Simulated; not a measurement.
# OCH4, a composed functional: a self-consistent calculation at fixed positions

Program: an electronic-structure code (development build), plane waves with its own PAW datasets. The system is an isolated atom, molecule or cluster in a periodic box.

## Input

Lengths are in Å, energies in eV and positions fractional. Keys for the starting density, mixing and convergence are left out.

```yaml
crystal:
  lattice:
    - [12.022439, 0.0, 0.0]
    - [0.0, 12.284398, 0.0]
    - [0.0, 0.0, 12.190768]
  atoms:
    - { symbol: O, position: [0.536674183, 0.521465871, 0.58354681] }
    - { symbol: C, position: [0.484574326, 0.493341633, 0.47970758] }
    - { symbol: H, position: [0.577715929, 0.586720934, 0.564486685] }
    - { symbol: H, position: [0.446795945, 0.413279066, 0.488073733] }
    - { symbol: H, position: [0.422284071, 0.553380354, 0.461795345] }
    - { symbol: H, position: [0.545184447, 0.491914559, 0.41645319] }
kpoints:
  mp_grid: { grid: [1, 1, 1], shift: [0.0, 0.0, 0.0] }
magnetization:
  spin_polarized: false
scf:
  occupations: { method: fixed }
  lower_state_search: "off"
hamiltonian:
  pseudopotentials: { kind: paw }
  xc: { exchange: { pbe: 0.86, rpw86: 0.14 }, correlation: pbe }
basis:
  ecutwfc: 420
```

## Result

- Free energy: -883.2424 eV per cell, -147.2071 eV per atom (its zero depends on the PAW datasets)
- Valence electrons: 14
- k-points at the start of the run: 1
- Spin: not polarised

Electrons near each atom are the smooth valence density's integral over a sphere (radii in Å: O 0.95, C 1.06, H 0.66). The spheres may overlap, only waves up to 11 Å⁻¹ are summed, and the values aren't ionic charges.

| Atom | Electrons |
|---|---|
| O 1 | 5.92 |
| C 2 | 4.74 |
| H 3 | 1.06 |
| H 4 | 0.88 |
| H 5 | 0.91 |
| H 6 | 0.93 |

Long-wave Fourier components of the smooth valence density, as its integral over the cell times exp(-iG·r), in electrons:

| h k l | d, Å | Re | Im |
|---|---|---|---|
| 0 1 0 | 12.284 | -13.3 | 0.82 |
| 0 0 1 | 12.191 | -12.5 | 2.19 |
| 1 0 0 | 12.022 | -13.2 | 0.91 |
| 0 1 1 | 8.653 | 11.3 | -2.76 |
| 0 1 -1 | 8.653 | 12.4 | 1.44 |
| 1 1 0 | 8.592 | 12.2 | -1.65 |
| 1 -1 0 | 8.592 | 12.8 | -0.16 |
| 1 0 1 | 8.560 | 10.9 | -2.73 |
| 1 0 -1 | 8.560 | 12.6 | 1.41 |
| 1 1 1 | 7.023 | -9.49 | 3.08 |
| 1 1 -1 | 7.023 | -12.2 | -0.56 |
| 1 -1 1 | 7.023 | -11.2 | 2.23 |
| 1 -1 -1 | 7.023 | -11.8 | -2.09 |
| 0 2 0 | 6.142 | 11.4 | -1.54 |

This state isn't known to be the ground state.
